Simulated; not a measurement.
# CFH2, r2SCAN: a self-consistent calculation at fixed positions

Program: an electronic-structure code (development build), plane waves with its own PAW datasets. The system is an isolated atom, molecule or cluster in a periodic box.

## Input

Lengths are in Å, energies in eV and positions fractional. Keys for the starting density, mixing and convergence are left out.

```yaml
crystal:
  lattice:
    - [9.515091, 0.0, 0.0]
    - [0.0, 8.450822, 0.0]
    - [0.0, 0.0, 8.912455]
  atoms:
    - { symbol: C, position: [0.48848887, 0.465254976, 0.46853578], spin: 1.0 }
    - { symbol: F, position: [0.441215376, 0.450489956, 0.597128575], spin: 0.0 }
    - { symbol: H, position: [0.58663563, 0.524648991, 0.460220507], spin: 0.0 }
    - { symbol: H, position: [0.41336437, 0.549510044, 0.402871425], spin: 0.0 }
kpoints:
  mp_grid: { grid: [1, 1, 1], shift: [0.0, 0.0, 0.0] }
magnetization:
  spin_polarized: true
scf:
  occupations: { method: fermi_dirac, width: 0.0118 }
hamiltonian:
  pseudopotentials: { kind: paw }
  xc: r2scan
basis:
  ecutwfc: 500
```

## Result

- Free energy: -1090.4403 eV per cell, -272.6101 eV per atom (its zero depends on the PAW datasets)
- Energy extrapolated to zero smearing: -1090.4403 eV per cell
- Valence electrons: 13
- k-points at the start of the run: 1
- Spin: collinear
- Total spin moment of the cell: about 1.0 μB

Electrons near each atom are the smooth valence density's integral over a sphere (radii in Å: C 1.06, F 0.96, H 0.66). The spheres may overlap, only waves up to 11 Å⁻¹ are summed, and the values aren't ionic charges. The spin moments are the program's own, from other spheres that don't overlap.

| Atom | Electrons | Spin moment, μB |
|---|---|---|
| C 1 | 5.04 | 0.16 |
| F 2 | 6.99 | 0.10 |
| H 3 | 0.92 | 0.01 |
| H 4 | 0.81 | 0.01 |

Long-wave Fourier components of the smooth valence density, as its integral over the cell times exp(-iG·r), in electrons:

| h k l | d, Å | Re | Im |
|---|---|---|---|
| 1 0 0 | 9.515 | -11.7 | -2.77 |
| 0 0 1 | 8.912 | -10.9 | 2.41 |
| 0 1 0 | 8.451 | -11.9 | -2.52 |
| 1 0 1 | 6.505 | 11.0 | -0.06 |
| 1 0 -1 | 6.505 | 8.67 | 4.37 |
| 1 1 0 | 6.319 | 10.0 | 4.86 |
| 1 -1 0 | 6.319 | 11.5 | 0.18 |
| 0 1 1 | 6.132 | 11.1 | -0.16 |
| 0 1 -1 | 6.132 | 8.78 | 4.30 |
| 1 1 1 | 5.155 | -10.6 | -2.29 |
| 1 1 -1 | 5.155 | -6.30 | -5.47 |
| 1 -1 1 | 5.155 | -9.64 | 2.47 |
| 1 -1 -1 | 5.155 | -9.54 | -2.55 |
| 2 0 0 | 4.758 | 8.57 | 4.72 |

This state isn't known to be the ground state.
